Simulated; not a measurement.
# Cs2TeBr5Cl, a composed functional: a self-consistent calculation at fixed positions

Program: an electronic-structure code (development build), plane waves with its own PAW datasets. The cell is a crystal's, with a point defect. It was generated, and needn't be a real material.

## Input

Lengths are in Å, energies in eV and positions fractional. Keys for the starting density, mixing and convergence are left out.

```yaml
crystal:
  lattice:
    - [-0.142632, 5.627842, 5.57905]
    - [4.998777, 0.247644, 5.188774]
    - [5.231031, 5.46982, 0.01539]
  atoms:
    - { symbol: Cs, position: [0.232097, 0.24791, 0.229364] }
    - { symbol: Cs, position: [0.767394, 0.728881, 0.747608] }
    - { symbol: Te, position: [0.010874, 0.015014, 0.996554] }
    - { symbol: Br, position: [0.765745, 0.210825, 0.230922] }
    - { symbol: Br, position: [0.242969, 0.775129, 0.229197] }
    - { symbol: Cl, position: [0.234897, 0.783119, 0.764328] }
    - { symbol: Br, position: [0.763008, 0.230211, 0.754396] }
    - { symbol: Br, position: [0.264668, 0.235816, 0.759091] }
    - { symbol: Br, position: [0.773221, 0.761974, 0.235514] }
kpoints:
  mp_grid: { grid: [3, 3, 3], shift: [0.0, 0.0, 0.5] }
magnetization:
  spin_polarized: false
scf:
  occupations: { method: fermi_dirac, width: 0.0673 }
  lower_state_search: "off"
hamiltonian:
  pseudopotentials: { kind: paw }
  xc: { exchange: rpbe, correlation: pbe }
total_charge: -1
basis:
  ecutwfc: 420
```

## Result

- Free energy: -33380.4145 eV per cell, -3708.9349 eV per atom (its zero depends on the PAW datasets)
- Energy extrapolated to zero smearing: -33380.3811 eV per cell
- Valence electrons: 77
- k-points at the start of the run: 14
- Spin: not polarised

Electrons near each atom are the smooth valence density's integral over a sphere (radii in Å: Cs 1.40, Te 1.40, Br 1.40, Cl 1.28). The spheres may overlap, only waves up to 11 Å⁻¹ are summed, and the values aren't ionic charges.

| Atom | Electrons |
|---|---|
| Cs 1 | 6.73 |
| Cs 2 | 6.73 |
| Te 3 | 14.47 |
| Br 4 | 6.39 |
| Br 5 | 6.23 |
| Cl 6 | 6.33 |
| Br 7 | 6.17 |
| Br 8 | 6.21 |
| Br 9 | 6.20 |

Long-wave Fourier components of the smooth valence density, as its integral over the cell times exp(-iG·r), in electrons:

| h k l | d, Å | Re | Im |
|---|---|---|---|
| 1 0 0 | 6.408 | 17.4 | -1.25 |
| 1 1 1 | 6.178 | 15.2 | -1.64 |
| 0 0 1 | 6.175 | 17.3 | 0.81 |
| 0 1 0 | 5.816 | 17.6 | -0.93 |
| 1 0 1 | 5.413 | 12.3 | -2.83 |
| 1 1 0 | 5.354 | 11.8 | -2.08 |
| 0 1 1 | 5.176 | 12.0 | -2.26 |
| 2 1 1 | 3.960 | 12.0 | 1.02 |
| 1 0 -1 | 3.863 | 11.5 | -1.04 |
| 1 1 2 | 3.780 | 11.2 | -0.81 |
| 1 -1 0 | 3.702 | 11.2 | -1.29 |
| 0 1 -1 | 3.670 | 11.8 | -0.71 |
| 1 2 1 | 3.594 | 10.9 | -0.17 |
| 2 1 0 | 3.354 | 7.45 | -2.81 |

This state isn't known to be the ground state.
